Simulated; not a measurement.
# Ge4Se2, a composed functional: a self-consistent calculation at fixed positions

Program: an electronic-structure code (development build), plane waves with its own PAW datasets. The cell is a known structure type with other elements put in, then strained and with its atoms displaced. It was generated, and needn't be a real material.

## Input

Lengths are in Å, energies in eV and positions fractional. Keys for the starting density, mixing and convergence are left out.

```yaml
crystal:
  lattice:
    - [4.008485, -0.002689, 0.004917]
    - [2.009556, -7.92101, -0.008629]
    - [-0.004879, -0.005569, -3.97519]
  atoms:
    - { symbol: Ge, position: [0.795504, 0.501498, 0.783481] }
    - { symbol: Ge, position: [0.248134, 0.530161, 0.292183] }
    - { symbol: Se, position: [0.116334, 0.781935, 0.788219] }
    - { symbol: Se, position: [0.870069, 0.236184, 0.225415] }
    - { symbol: Ge, position: [0.459162, 0.118832, 0.787291] }
    - { symbol: Ge, position: [0.579306, 0.883588, 0.225364] }
kpoints:
  mp_grid: { grid: [3, 2, 3], shift: [0, 0, 0] }
magnetization:
  spin_polarized: false
scf:
  occupations: { method: fermi_dirac, width: 0.0148 }
hamiltonian:
  pseudopotentials: { kind: paw }
  xc: { preset: r2scan0, exx: 0.383 }
basis:
  ecutwfc: 500
```

## Result

The hybrid ran on the mesh above. Its free energy and density were then corrected to a 5×3×5 mesh, by adding the change that an r2SCAN run showed between the two meshes.

- Free energy: -28156.4665 eV per cell, -4692.7444 eV per atom (its zero depends on the PAW datasets)
- Valence electrons: 88
- k-points at the start of the run: 10
- Spin: not polarised

Electrons near each atom are the smooth valence density's integral over a sphere (radii in Å: Ge 1.40, Se 1.40). The spheres may overlap, only waves up to 11 Å⁻¹ are summed, and the values aren't ionic charges.

| Atom | Electrons |
|---|---|
| Ge 1 | 12.61 |
| Ge 2 | 12.61 |
| Se 3 | 14.96 |
| Se 4 | 14.94 |
| Ge 5 | 12.59 |
| Ge 6 | 12.59 |

Long-wave Fourier components of the smooth valence density, as its integral over the cell times exp(-iG·r), in electrons:

| h k l | d, Å | Re | Im |
|---|---|---|---|
| 0 1 0 | 7.920 | -2.31 | 2.18 |
| 0 0 1 | 3.975 | 8.58 | -0.26 |
| 0 2 0 | 3.960 | -0.74 | -1.57 |
| 1 1 0 | 3.887 | -1.60 | 2.59 |
| 1 0 0 | 3.885 | 0.96 | 2.78 |
| 0 1 1 | 3.557 | -3.38 | 0.64 |
| 0 1 -1 | 3.549 | 11.9 | -0.86 |
| 1 2 0 | 3.195 | -20.5 | 2.19 |
| 1 -1 0 | 3.191 | -26.6 | -0.16 |
| 0 2 1 | 2.809 | 5.27 | 2.11 |
| 0 2 -1 | 2.801 | -12.9 | -0.47 |
| 1 0 -1 | 2.783 | -3.22 | 1.63 |
| 1 1 -1 | 2.782 | 0.41 | 0.15 |
| 1 1 1 | 2.777 | -2.40 | -6.20 |

This state isn't known to be the ground state.
